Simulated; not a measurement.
# S8Re4, PBE: a self-consistent calculation at fixed positions

Program: an electronic-structure code (development build), plane waves with its own PAW datasets. The cell is a known structure type with other elements put in, then strained and with its atoms displaced. It was generated, and needn't be a real material.

## Input

Lengths are in Å, energies in eV and positions fractional. Keys for the starting density, mixing and convergence are left out.

```yaml
crystal:
  lattice:
    - [6.187307, 0.345392, -0.087157]
    - [-2.646041, 5.376677, 0.139897]
    - [-0.387527, -1.911319, 6.564738]
  atoms:
    - { symbol: S, position: [0.36318, 0.451427, 0.226146] }
    - { symbol: S, position: [0.638301, 0.500498, 0.77152] }
    - { symbol: Re, position: [0.296632, 0.328825, 0.486902] }
    - { symbol: Re, position: [0.694223, 0.67121, 0.494001] }
    - { symbol: S, position: [0.363657, 0.987116, 0.220543] }
    - { symbol: S, position: [0.647966, 0.019033, 0.774103] }
    - { symbol: S, position: [0.10972, 0.992919, 0.691212] }
    - { symbol: S, position: [0.878955, 0.013892, 0.288113] }
    - { symbol: S, position: [0.123007, 0.487696, 0.706867] }
    - { symbol: S, position: [0.884215, 0.498268, 0.278541] }
    - { symbol: Re, position: [0.288455, 0.75858, 0.504162] }
    - { symbol: Re, position: [0.688446, 0.21975, 0.496577] }
kpoints:
  mp_grid: { grid: [3, 4, 3], shift: [0.0, 0.0, 0.5] }
magnetization:
  spin_polarized: false
scf:
  occupations: { method: fermi_dirac }
  lower_state_search: "off"
hamiltonian:
  pseudopotentials: { kind: paw }
  xc: pbe
basis:
  ecutwfc: 420
```

## Result

- Free energy: -50691.2621 eV per cell, -4224.2718 eV per atom (its zero depends on the PAW datasets)
- Energy extrapolated to zero smearing: -50691.2245 eV per cell
- Valence electrons: 108
- k-points at the start of the run: 19
- Spin: not polarised

Electrons near each atom are the smooth valence density's integral over a sphere (radii in Å: S 1.32, Re 1.40). The spheres may overlap, only waves up to 11 Å⁻¹ are summed, and the values aren't ionic charges.

| Atom | Electrons |
|---|---|
| S 1 | 5.78 |
| S 2 | 5.50 |
| Re 3 | 14.39 |
| Re 4 | 14.03 |
| S 5 | 5.33 |
| S 6 | 5.32 |
| S 7 | 5.40 |
| S 8 | 5.38 |
| S 9 | 5.65 |
| S 10 | 5.49 |
| Re 11 | 13.89 |
| Re 12 | 13.91 |

Long-wave Fourier components of the smooth valence density, as its integral over the cell times exp(-iG·r), in electrons:

| h k l | d, Å | Re | Im |
|---|---|---|---|
| 0 0 1 | 6.593 | -54.1 | -1.75 |
| 1 0 0 | 5.608 | -13.5 | -0.47 |
| 0 1 0 | 5.330 | -8.38 | -1.91 |
| 1 -1 0 | 5.065 | 0.47 | 0.42 |
| 0 1 -1 | 4.793 | 9.58 | -0.68 |
| 1 0 -1 | 4.719 | 11.2 | 0.61 |
| 1 -1 1 | 4.181 | -1.09 | -2.15 |
| 1 0 1 | 3.931 | 7.23 | 1.56 |
| 1 -1 -1 | 3.870 | -0.05 | 0.62 |
| 0 1 1 | 3.704 | 5.38 | 0.10 |
| 0 0 2 | 3.296 | 14.3 | 0.69 |
| 1 1 -1 | 3.271 | -4.65 | -3.52 |
| 1 1 0 | 3.244 | 3.99 | 2.57 |
| 0 1 -2 | 3.196 | -7.34 | 2.67 |

This state isn't known to be the ground state.
